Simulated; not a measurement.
# Sb4Nd2Pt4, PBE +U: a self-consistent calculation at fixed positions

Program: an electronic-structure code (development build), plane waves with its own PAW datasets. The cell is a known structure type with other elements put in, at an estimated volume. It was generated, and needn't be a real material.

## Input

Lengths are in Å, energies in eV and positions fractional. Keys for the starting density, mixing and convergence are left out.

```yaml
crystal:
  lattice:
    - [2.32363831, 6.97091595, -5.35663436]
    - [4.64727764, 0.0, 0.0]
    - [-2.32363831, 2.32363933, 5.35663436]
  atoms:
    - { symbol: Sb, position: [0.3125, 0.375, 0.0625] }
    - { symbol: Sb, position: [0.8125, 0.375, 0.5625] }
    - { symbol: Sb, position: [0.1875, 0.625, 0.4375] }
    - { symbol: Sb, position: [0.6875, 0.625, 0.9375] }
    - { symbol: Nd, position: [0.0, 0.0, 0.0], spin: 3.0 }
    - { symbol: Nd, position: [0.5, 0.0, 0.5], spin: -3.0 }
    - { symbol: Pt, position: [0.125, 0.25, 0.625] }
    - { symbol: Pt, position: [0.625, 0.25, 0.125] }
    - { symbol: Pt, position: [0.375, 0.75, 0.875] }
    - { symbol: Pt, position: [0.875, 0.75, 0.375] }
kpoints:
  mp_grid: { grid: [2, 4, 3], shift: [0.0, 0.5, 0.5] }
magnetization:
  spin_polarized: true
scf:
  occupations: { method: fermi_dirac }
hamiltonian:
  pseudopotentials: { kind: paw }
  xc: pbe
  hubbard:
    projectors: all-electron-ortho-atomic
    sites: [{ species: Nd, l: f, u_eff: 2.63 }]
basis:
  ecutwfc: 420
```

## Result

- Free energy: -90697.5866 eV per cell, -9069.7587 eV per atom (its zero depends on the PAW datasets)
- Energy extrapolated to zero smearing: -90697.4756 eV per cell
- Valence electrons: 160
- k-points at the start of the run: 12
- Spin: collinear
- Total spin moment of the cell: about 0.0 μB

Electrons near each atom are the smooth valence density's integral over a sphere (radii in Å: Sb 1.40, Nd 1.40, Pt 1.40). The spheres may overlap, only waves up to 11 Å⁻¹ are summed, and the values aren't ionic charges. The spin moments are the program's own, from other spheres that don't overlap.

| Atom | Electrons | Spin moment, μB |
|---|---|---|
| Sb 1 | 13.31 | 0.00 |
| Sb 2 | 13.31 | 0.00 |
| Sb 3 | 13.31 | 0.00 |
| Sb 4 | 13.31 | 0.00 |
| Nd 5 | 11.48 | 3.52 |
| Nd 6 | 11.48 | -3.52 |
| Pt 7 | 17.04 | -0.01 |
| Pt 8 | 17.04 | 0.01 |
| Pt 9 | 17.04 | 0.01 |
| Pt 10 | 17.04 | -0.01 |

Long-wave Fourier components of the smooth valence density, as its integral over the cell times exp(-iG·r), in electrons:

| h k l | d, Å | Re | Im |
|---|---|---|---|
| 1 0 -1 | 5.357 | -39.8 | 0.00 |
| 1 0 1 | 4.263 | -13.2 | 0.00 |
| 0 1 0 | 4.263 | -13.2 | 0.00 |
| 1 1 -1 | 4.263 | -13.2 | 0.00 |
| 2 0 0 | 4.263 | -13.2 | 0.00 |
| 1 -1 1 | 3.286 | 5.39 | 0.00 |
| 2 1 0 | 3.286 | 5.40 | 0.00 |
| 0 0 2 | 2.832 | 36.0 | 0.00 |
| 2 1 -2 | 2.832 | 36.0 | 0.00 |
| 1 -1 -1 | 2.832 | 36.0 | 0.00 |
| 3 0 -1 | 2.832 | 36.0 | 0.00 |
| 0 1 -2 | 2.801 | 52.8 | 0.00 |
| 1 1 1 | 2.801 | 52.8 | 0.00 |
| 2 -1 0 | 2.801 | 52.8 | 0.00 |

This state isn't known to be the ground state. An open f shell has many self-consistent states, and a run often ends in a higher one.
